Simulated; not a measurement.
# Au2Se12Cu, LDA: a self-consistent calculation at fixed positions

Program: an electronic-structure code (development build), plane waves with its own PAW datasets. The cell is a crystal's, with a point defect. It was generated, and needn't be a real material.

## Input

Lengths are in Å, energies in eV and positions fractional. Keys for the starting density, mixing and convergence are left out.

```yaml
crystal:
  lattice:
    - [6.151322, 0.075516, 0.094422]
    - [0.075516, 6.248052, -0.047504]
    - [0.158555, -0.07977, 10.710491]
  atoms:
    - { symbol: Au, position: [0.99757, 0.504586, 0.290806] }
    - { symbol: Au, position: [0.510195, 0.019156, 0.735939] }
    - { symbol: Se, position: [0.261645, 0.812951, 0.271712] }
    - { symbol: Se, position: [0.755614, 0.719568, 0.722935] }
    - { symbol: Se, position: [0.779861, 0.252989, 0.263584] }
    - { symbol: Se, position: [0.259029, 0.270269, 0.726241] }
    - { symbol: Se, position: [0.990446, 0.507207, 0.071839] }
    - { symbol: Se, position: [0.533926, 0.008573, 0.950221] }
    - { symbol: Se, position: [0.97708, 0.542372, 0.481412] }
    - { symbol: Se, position: [0.461742, 0.986308, 0.483187] }
    - { symbol: Se, position: [0.995771, 0.993235, 0.987571] }
    - { symbol: Cu, position: [0.288538, 0.235389, 0.258363] }
    - { symbol: Se, position: [0.225482, 0.721204, 0.701197] }
    - { symbol: Se, position: [0.705694, 0.768423, 0.29624] }
    - { symbol: Se, position: [0.7408, 0.259725, 0.696342] }
kpoints:
  mp_grid: { grid: [3, 3, 2], shift: [0.0, 0.5, 0.5] }
magnetization:
  spin_polarized: false
scf:
  occupations: { method: fermi_dirac }
  lower_state_search: "off"
hamiltonian:
  pseudopotentials: { kind: paw }
  xc: lda
basis:
  ecutwfc: 420
```

## Result

- Free energy: -96869.7364 eV per cell, -6457.9824 eV per atom (its zero depends on the PAW datasets)
- Energy extrapolated to zero smearing: -96869.5206 eV per cell
- Valence electrons: 249
- k-points at the start of the run: 9
- Spin: not polarised

Electrons near each atom are the smooth valence density's integral over a sphere (radii in Å: Au 1.40, Se 1.40, Cu 1.40). The spheres may overlap, only waves up to 11 Å⁻¹ are summed, and the values aren't ionic charges.

| Atom | Electrons |
|---|---|
| Au 1 | 18.97 |
| Au 2 | 18.72 |
| Se 3 | 14.81 |
| Se 4 | 14.84 |
| Se 5 | 15.26 |
| Se 6 | 15.08 |
| Se 7 | 14.85 |
| Se 8 | 14.86 |
| Se 9 | 15.43 |
| Se 10 | 14.66 |
| Se 11 | 14.52 |
| Cu 12 | 18.18 |
| Se 13 | 14.69 |
| Se 14 | 14.85 |
| Se 15 | 15.19 |

Long-wave Fourier components of the smooth valence density, as its integral over the cell times exp(-iG·r), in electrons:

| h k l | d, Å | Re | Im |
|---|---|---|---|
| 0 0 1 | 10.706 | -16.3 | -7.88 |
| 0 1 0 | 6.246 | 15.2 | -0.83 |
| 1 0 0 | 6.148 | 9.49 | 0.89 |
| 0 1 -1 | 5.432 | 18.7 | -34.9 |
| 1 0 1 | 5.403 | 5.89 | -31.5 |
| 0 1 1 | 5.359 | 15.7 | 19.4 |
| 0 0 2 | 5.353 | -73.0 | 0.72 |
| 1 0 -1 | 5.263 | 16.8 | 35.4 |
| 1 1 0 | 4.437 | -72.5 | 0.83 |
| 1 -1 0 | 4.328 | -64.4 | -13.6 |
| 1 1 1 | 4.114 | 0.91 | 14.7 |
| 1 0 2 | 4.099 | 13.3 | -1.57 |
| 0 1 -2 | 4.096 | 20.1 | -2.18 |
| 1 1 -1 | 4.083 | 32.8 | -2.08 |

This state isn't known to be the ground state.
